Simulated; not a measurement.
# CH4, r2SCAN: a self-consistent calculation at fixed positions

Program: an electronic-structure code (development build), plane waves with its own PAW datasets. The system is an isolated atom, molecule or cluster in a periodic box.

## Input

Lengths are in Å, energies in eV and positions fractional. Keys for the starting density, mixing and convergence are left out.

```yaml
crystal:
  lattice:
    - [10.66893, 0.0, 0.0]
    - [0.0, 10.661797, 0.0]
    - [0.0, 0.0, 10.378916]
  atoms:
    - { symbol: C, position: [0.519460226, 0.482793713, 0.461038523] }
    - { symbol: H, position: [0.583695243, 0.416583266, 0.427937404] }
    - { symbol: H, position: [0.416304757, 0.455005146, 0.432040509] }
    - { symbol: H, position: [0.50898529, 0.478652788, 0.572062596] }
    - { symbol: H, position: [0.535682298, 0.583416734, 0.448187196] }
kpoints:
  mp_grid: { grid: [1, 1, 1], shift: [0.0, 0.0, 0.0] }
magnetization:
  spin_polarized: false
scf:
  occupations: { method: fermi_dirac, width: 0.0317 }
  lower_state_search: "off"
hamiltonian:
  pseudopotentials: { kind: paw }
  xc: r2scan
basis:
  ecutwfc: 500
```

## Result

- Free energy: -316.3287 eV per cell, -63.2657 eV per atom (its zero depends on the PAW datasets)
- Energy extrapolated to zero smearing: -316.3287 eV per cell
- Valence electrons: 8
- k-points at the start of the run: 1
- Spin: not polarised

Electrons near each atom are the smooth valence density's integral over a sphere (radii in Å: C 1.06, H 0.66). The spheres may overlap, only waves up to 11 Å⁻¹ are summed, and the values aren't ionic charges.

| Atom | Electrons |
|---|---|
| C 1 | 4.49 |
| H 2 | 0.93 |
| H 3 | 0.78 |
| H 4 | 0.80 |
| H 5 | 0.86 |

Long-wave Fourier components of the smooth valence density, as its integral over the cell times exp(-iG·r), in electrons:

| h k l | d, Å | Re | Im |
|---|---|---|---|
| 1 0 0 | 10.669 | -7.39 | 0.73 |
| 0 1 0 | 10.662 | -7.38 | -0.81 |
| 0 0 1 | 10.379 | -7.23 | -1.64 |
| 1 1 0 | 7.542 | 6.88 | 0.06 |
| 1 -1 0 | 7.542 | 6.78 | -1.34 |
| 1 0 1 | 7.439 | 6.84 | 0.79 |
| 1 0 -1 | 7.439 | 6.54 | -2.14 |
| 0 1 1 | 7.437 | 6.49 | 2.19 |
| 0 1 -1 | 7.437 | 6.87 | -0.76 |
| 1 1 1 | 6.101 | -6.21 | -1.37 |
| 1 1 -1 | 6.101 | -6.26 | 1.31 |
| 1 -1 1 | 6.101 | -6.42 | -0.09 |
| 1 -1 -1 | 6.101 | -5.87 | 2.51 |
| 2 0 0 | 5.335 | 5.83 | -1.28 |

This state isn't known to be the ground state.
